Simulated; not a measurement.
# Na4O8Co3Ge, BLYP: a self-consistent calculation at fixed positions

Program: an electronic-structure code (development build), plane waves with its own PAW datasets. The cell is a crystal's, with a point defect. It was generated, and needn't be a real material.

## Input

Lengths are in Å, energies in eV and positions fractional. Keys for the starting density, mixing and convergence are left out.

```yaml
crystal:
  lattice:
    - [5.398235, -0.033373, -0.052469]
    - [-0.045996, 7.137425, 0.182383]
    - [-0.055209, 0.142434, 5.410065]
  atoms:
    - { symbol: Na, position: [0.479963, 0.236935, 0.260144] }
    - { symbol: Na, position: [0.972256, 0.776747, 0.654281] }
    - { symbol: O, position: [0.904712, 0.221266, 0.37981] }
    - { symbol: O, position: [0.441211, 0.706923, 0.629012] }
    - { symbol: O, position: [0.434639, 0.544353, 0.144981] }
    - { symbol: O, position: [0.920246, 0.036625, 0.826252] }
    - { symbol: O, position: [0.360205, 0.915417, 0.221847] }
    - { symbol: O, position: [0.877514, 0.466621, 0.808235] }
    - { symbol: Na, position: [0.985106, 0.507857, 0.177679] }
    - { symbol: Na, position: [0.49024, 0.019051, 0.833399] }
    - { symbol: Co, position: [0.983753, 0.015034, 0.222825] }
    - { symbol: Co, position: [0.479789, 0.501943, 0.79595] }
    - { symbol: O, position: [0.764271, 0.775445, 0.257173] }
    - { symbol: O, position: [0.309064, 0.280023, 0.695272] }
    - { symbol: Co, position: [0.984532, 0.215603, 0.673476] }
    - { symbol: Ge, position: [0.47503, 0.737187, 0.280577] }
kpoints:
  mp_grid: { grid: [4, 3, 4], shift: [0.0, 0.5, 0.5] }
magnetization:
  spin_polarized: false
scf:
  occupations: { method: fermi_dirac }
  lower_state_search: "off"
hamiltonian:
  pseudopotentials: { kind: paw }
  xc: blyp
basis:
  ecutwfc: 420
```

## Result

- Free energy: -30214.7617 eV per cell, -1888.4226 eV per atom (its zero depends on the PAW datasets)
- Energy extrapolated to zero smearing: -30214.4985 eV per cell
- Valence electrons: 149
- k-points at the start of the run: 24
- Spin: not polarised

Electrons near each atom are the smooth valence density's integral over a sphere (radii in Å: Na 1.40, O 0.95, Co 1.39, Ge 1.40). The spheres may overlap, only waves up to 11 Å⁻¹ are summed, and the values aren't ionic charges.

| Atom | Electrons |
|---|---|
| Na 1 | 8.36 |
| Na 2 | 8.44 |
| O 3 | 5.81 |
| O 4 | 5.77 |
| O 5 | 5.91 |
| O 6 | 5.89 |
| O 7 | 6.12 |
| O 8 | 5.52 |
| Na 9 | 8.51 |
| Na 10 | 8.45 |
| Co 11 | 16.78 |
| Co 12 | 17.34 |
| O 13 | 5.92 |
| O 14 | 5.64 |
| Co 15 | 19.17 |
| Ge 16 | 17.42 |

Long-wave Fourier components of the smooth valence density, as its integral over the cell times exp(-iG·r), in electrons:

| h k l | d, Å | Re | Im |
|---|---|---|---|
| 0 1 0 | 7.130 | 3.00 | -2.77 |
| 0 0 1 | 5.404 | -0.97 | -0.31 |
| 1 0 0 | 5.397 | 1.38 | 1.49 |
| 0 1 1 | 4.418 | 13.8 | -12.7 |
| 1 -1 0 | 4.328 | 23.6 | 24.9 |
| 1 1 0 | 4.279 | 22.6 | -19.2 |
| 0 1 -1 | 4.203 | -22.5 | 17.2 |
| 1 0 -1 | 3.856 | -10.4 | -2.04 |
| 1 0 1 | 3.782 | -7.86 | 1.76 |
| 0 2 0 | 3.565 | 2.16 | -10.6 |
| 1 -1 -1 | 3.458 | 0.15 | -13.2 |
| 1 1 1 | 3.380 | -3.58 | 8.29 |
| 1 1 -1 | 3.329 | 0.19 | 4.98 |
| 1 -1 1 | 3.303 | -2.09 | -2.61 |

This state isn't known to be the ground state.
